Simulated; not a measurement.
# BMoRu3, a composed functional: a self-consistent calculation at fixed positions

Program: an electronic-structure code (development build), plane waves with its own PAW datasets. The cell is a known structure type with other elements put in, at an estimated volume. It was generated, and needn't be a real material.

## Input

Lengths are in Å, energies in eV and positions fractional. Keys for the starting density, mixing and convergence are left out.

```yaml
crystal:
  lattice:
    - [3.969862, 0.0, 0.0]
    - [0.0, 3.969862, 0.0]
    - [0.0, 0.0, 3.969862]
  atoms:
    - { symbol: B, position: [0.5, 0.5, 0.5] }
    - { symbol: Mo, position: [0.0, 0.0, 0.0] }
    - { symbol: Ru, position: [0.0, 0.5, 0.5] }
    - { symbol: Ru, position: [0.5, 0.0, 0.5] }
    - { symbol: Ru, position: [0.5, 0.5, 0.0] }
kpoints:
  mp_grid: { grid: [5, 5, 5], shift: [0.5, 0.5, 0.5] }
magnetization:
  spin_polarized: false
scf:
  occupations: { method: fermi_dirac }
  lower_state_search: "off"
hamiltonian:
  pseudopotentials: { kind: paw }
  xc:
    exchange: { pbe: { weight: 1.0, kappa: 0.972, mu: 0.1858 } }
    correlation: pbesol
basis:
  ecutwfc: 420
```

## Result

- Free energy: -22691.6611 eV per cell, -4538.3322 eV per atom (its zero depends on the PAW datasets)
- Energy extrapolated to zero smearing: -22691.5931 eV per cell
- Valence electrons: 65
- k-points at the start of the run: 10
- Spin: not polarised

Electrons near each atom are the smooth valence density's integral over a sphere (radii in Å: B 1.15, Mo 1.40, Ru 1.40). The spheres may overlap, only waves up to 11 Å⁻¹ are summed, and the values aren't ionic charges.

| Atom | Electrons |
|---|---|
| B 1 | 4.21 |
| Mo 2 | 12.56 |
| Ru 3 | 15.69 |
| Ru 4 | 15.69 |
| Ru 5 | 15.69 |

Long-wave Fourier components of the smooth valence density, as its integral over the cell times exp(-iG·r), in electrons:

| h k l | d, Å | Re | Im |
|---|---|---|---|
| 0 0 1 | 3.970 | -4.05 | 0.00 |
| 0 1 0 | 3.970 | -4.05 | 0.00 |
| 1 0 0 | 3.970 | -4.05 | 0.00 |
| 0 1 1 | 2.807 | -0.69 | 0.00 |
| 0 1 -1 | 2.807 | -0.69 | 0.00 |
| 1 0 1 | 2.807 | -0.69 | 0.00 |
| 1 0 -1 | 2.807 | -0.69 | 0.00 |
| 1 1 0 | 2.807 | -0.69 | 0.00 |
| 1 -1 0 | 2.807 | -0.69 | 0.00 |
| 1 1 1 | 2.292 | 25.8 | 0.00 |
| 1 1 -1 | 2.292 | 25.8 | 0.00 |
| 1 -1 1 | 2.292 | 25.8 | 0.00 |
| 1 -1 -1 | 2.292 | 25.8 | 0.00 |
| 0 0 2 | 1.985 | 21.8 | 0.00 |

This state isn't known to be the ground state.
